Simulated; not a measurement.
# GeO6MgSr2, PBE: a self-consistent calculation at fixed positions

Program: an electronic-structure code (development build), plane waves with its own PAW datasets. The cell is a known structure type with other elements put in, then strained and with its atoms displaced. It was generated, and needn't be a real material.

## Input

Lengths are in Å, energies in eV and positions fractional. Keys for the starting density, mixing and convergence are left out.

```yaml
crystal:
  lattice:
    - [0.075444, 5.598045, 0.096634]
    - [5.801844, 0.075444, -0.007142]
    - [2.943723, 2.768024, -3.881612]
  atoms:
    - { symbol: Ge, position: [0.991325, 0.005525, 0.960808] }
    - { symbol: O, position: [0.221304, 0.205739, 0.070686] }
    - { symbol: O, position: [0.26678, 0.741746, 0.97911] }
    - { symbol: O, position: [0.75622, 0.738925, 0.970882] }
    - { symbol: O, position: [0.754654, 0.282612, 0.995691] }
    - { symbol: Mg, position: [0.48087, 0.490977, 0.048508] }
    - { symbol: O, position: [0.263705, 0.249601, 0.529287] }
    - { symbol: O, position: [0.694982, 0.718715, 0.506294] }
    - { symbol: Sr, position: [0.736164, 0.229308, 0.468709] }
    - { symbol: Sr, position: [0.250474, 0.730847, 0.477777] }
kpoints:
  mp_grid: { grid: [4, 4, 5], shift: [0.0, 0.5, 0.0] }
magnetization:
  spin_polarized: false
scf:
  occupations: { method: fermi_dirac, width: 0.0434 }
  lower_state_search: "off"
hamiltonian:
  pseudopotentials: { kind: paw }
  xc: pbe
basis:
  ecutwfc: 420
```

## Result

- Free energy: -16715.8163 eV per cell, -1671.5816 eV per atom (its zero depends on the PAW datasets)
- Energy extrapolated to zero smearing: -16715.7786 eV per cell
- Valence electrons: 80
- k-points at the start of the run: 40
- Spin: not polarised

Electrons near each atom are the smooth valence density's integral over a sphere (radii in Å: Ge 1.40, O 0.95, Mg 1.40, Sr 1.40). The spheres may overlap, only waves up to 11 Å⁻¹ are summed, and the values aren't ionic charges.

| Atom | Electrons |
|---|---|
| Ge 1 | 13.59 |
| O 2 | 5.52 |
| O 3 | 5.60 |
| O 4 | 5.65 |
| O 5 | 5.61 |
| Mg 6 | 10.63 |
| O 7 | 5.80 |
| O 8 | 5.49 |
| Sr 9 | 8.06 |
| Sr 10 | 8.03 |

Long-wave Fourier components of the smooth valence density, as its integral over the cell times exp(-iG·r), in electrons:

| h k l | d, Å | Re | Im |
|---|---|---|---|
| 0 1 1 | 4.672 | 0.28 | 4.24 |
| 0 1 0 | 4.658 | 1.85 | -0.68 |
| 1 0 0 | 4.632 | 1.00 | -0.63 |
| 1 0 1 | 4.482 | 4.69 | 5.28 |
| 1 1 1 | 4.081 | 16.3 | -3.04 |
| 1 -1 0 | 3.974 | 16.8 | 1.63 |
| 0 0 1 | 3.925 | 15.8 | -1.12 |
| 0 2 1 | 2.900 | 15.7 | 3.38 |
| 1 1 0 | 2.862 | 17.0 | -2.28 |
| 1 -1 -1 | 2.831 | 15.1 | -1.49 |
| 2 0 1 | 2.797 | 13.9 | 6.31 |
| 1 1 2 | 2.797 | 14.5 | 5.89 |
| 1 -1 1 | 2.756 | 14.7 | 0.13 |
| 1 2 1 | 2.481 | -4.32 | 1.51 |

This state isn't known to be the ground state.
